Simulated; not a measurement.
# Pb2Ag2Br2O2, revPBE: a self-consistent calculation at fixed positions

Program: an electronic-structure code (development build), plane waves with its own PAW datasets. The cell is strained, with displaced atoms. It was generated, and needn't be a real material.

## Input

Lengths are in Å, energies in eV and positions fractional. Keys for the starting density, mixing and convergence are left out.

```yaml
crystal:
  lattice:
    - [4.082951, -0.032199, 0.00498]
    - [-0.032199, 4.003689, 0.01182]
    - [0.013848, 0.032869, 11.159743]
  atoms:
    - { symbol: Pb, position: [0.266953, 0.262618, 0.884649] }
    - { symbol: Pb, position: [0.76821, 0.75113, 0.097967] }
    - { symbol: Ag, position: [0.218723, 0.268174, 0.340868] }
    - { symbol: Ag, position: [0.760902, 0.729355, 0.66612] }
    - { symbol: Br, position: [0.291847, 0.279113, 0.58263] }
    - { symbol: Br, position: [0.726829, 0.725021, 0.411888] }
    - { symbol: O, position: [0.762901, 0.340942, 0.011835] }
    - { symbol: O, position: [0.248232, 0.715491, 0.996419] }
kpoints:
  mp_grid: { grid: [5, 5, 2], shift: [0.5, 0.5, 0.5] }
magnetization:
  spin_polarized: false
scf:
  occupations: { method: fermi_dirac }
  lower_state_search: "off"
hamiltonian:
  pseudopotentials: { kind: paw }
  xc: revpbe
basis:
  ecutwfc: 420
```

## Result

- Free energy: -45737.4728 eV per cell, -5717.1841 eV per atom (its zero depends on the PAW datasets)
- Energy extrapolated to zero smearing: -45737.4691 eV per cell
- Valence electrons: 92
- k-points at the start of the run: 25
- Spin: not polarised

Electrons near each atom are the smooth valence density's integral over a sphere (radii in Å: Pb 1.40, Ag 1.40, Br 1.40, O 0.95). The spheres may overlap, only waves up to 11 Å⁻¹ are summed, and the values aren't ionic charges.

| Atom | Electrons |
|---|---|
| Pb 1 | 11.91 |
| Pb 2 | 12.26 |
| Ag 3 | 17.83 |
| Ag 4 | 17.81 |
| Br 5 | 6.08 |
| Br 6 | 6.08 |
| O 7 | 5.72 |
| O 8 | 5.63 |

Long-wave Fourier components of the smooth valence density, as its integral over the cell times exp(-iG·r), in electrons:

| h k l | d, Å | Re | Im |
|---|---|---|---|
| 0 0 1 | 11.160 | 2.02 | 1.00 |
| 0 0 2 | 5.580 | 6.36 | 0.77 |
| 1 0 0 | 4.083 | 2.75 | 0.37 |
| 0 1 0 | 4.003 | -9.56 | 0.75 |
| 1 0 1 | 3.837 | -8.53 | -2.06 |
| 1 0 -1 | 3.831 | 8.44 | 4.05 |
| 0 1 1 | 3.775 | -10.7 | 1.28 |
| 0 1 -1 | 3.761 | 8.22 | 2.61 |
| 0 0 3 | 3.720 | 31.3 | -3.95 |
| 1 0 2 | 3.299 | 33.1 | 0.47 |
| 1 0 -2 | 3.291 | -36.2 | 0.22 |
| 0 1 2 | 3.262 | 30.1 | 0.90 |
| 0 1 -2 | 3.244 | -35.4 | 1.43 |
| 1 -1 0 | 2.881 | 35.1 | -1.01 |

This state isn't known to be the ground state.
